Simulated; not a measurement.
# CaMg2Sb2, PBE: a self-consistent calculation at fixed positions

Program: an electronic-structure code (development build), plane waves with its own PAW datasets. The cell is strained, with displaced atoms. It was generated, and needn't be a real material.

## Input

Lengths are in Å, energies in eV and positions fractional. Keys for the starting density, mixing and convergence are left out.

```yaml
crystal:
  lattice:
    - [4.664218, -0.229435, -0.086257]
    - [-2.530805, 4.228998, 0.00262]
    - [-0.140307, -0.076086, 7.589802]
  atoms:
    - { symbol: Ca, position: [0.015631, 0.048147, 0.01113] }
    - { symbol: Mg, position: [0.221953, 0.589691, 0.659951] }
    - { symbol: Mg, position: [0.670611, 0.322429, 0.368928] }
    - { symbol: Sb, position: [0.401234, 0.693748, 0.252631] }
    - { symbol: Sb, position: [0.684629, 0.280064, 0.82753] }
kpoints:
  mp_grid: { grid: [5, 5, 3], shift: [0.5, 0.0, 0.0] }
magnetization:
  spin_polarized: false
scf:
  occupations: { method: fermi_dirac }
  lower_state_search: "off"
hamiltonian:
  pseudopotentials: { kind: paw }
  xc: pbe
basis:
  ecutwfc: 420
```

## Result

- Free energy: -18635.5232 eV per cell, -3727.1046 eV per atom (its zero depends on the PAW datasets)
- Energy extrapolated to zero smearing: -18635.5217 eV per cell
- Valence electrons: 60
- k-points at the start of the run: 38
- Spin: not polarised

Electrons near each atom are the smooth valence density's integral over a sphere (radii in Å: Ca 1.40, Mg 1.40, Sb 1.40). The spheres may overlap, only waves up to 11 Å⁻¹ are summed, and the values aren't ionic charges.

| Atom | Electrons |
|---|---|
| Ca 1 | 8.52 |
| Mg 2 | 8.90 |
| Mg 3 | 8.84 |
| Sb 4 | 13.24 |
| Sb 5 | 13.32 |

Long-wave Fourier components of the smooth valence density, as the integral over the cell of the density times exp(-iG·r), in electrons:

| h k l | d, Å | Re | Im |
|---|---|---|---|
| 0 0 1 | 7.585 | 3.78 | -1.17 |
| 1 -1 0 | 4.223 | -15.5 | 5.39 |
| 0 1 0 | 4.099 | -9.53 | -5.48 |
| 1 0 0 | 3.882 | -8.66 | 2.19 |
| 0 0 2 | 3.792 | -13.9 | 8.99 |
| 1 -1 -1 | 3.726 | 2.11 | 6.10 |
| 1 -1 1 | 3.653 | 14.0 | -6.76 |
| 0 1 -1 | 3.640 | 0.91 | -2.86 |
| 0 1 1 | 3.572 | 20.8 | -5.87 |
| 1 0 -1 | 3.517 | 9.24 | -4.73 |
| 1 0 1 | 3.397 | 3.34 | 11.0 |
| 1 -1 -2 | 2.855 | -0.29 | 0.27 |
| 0 1 -2 | 2.816 | -4.27 | -6.02 |
| 1 -1 2 | 2.789 | 27.3 | -12.3 |

This state isn't known to be the ground state.
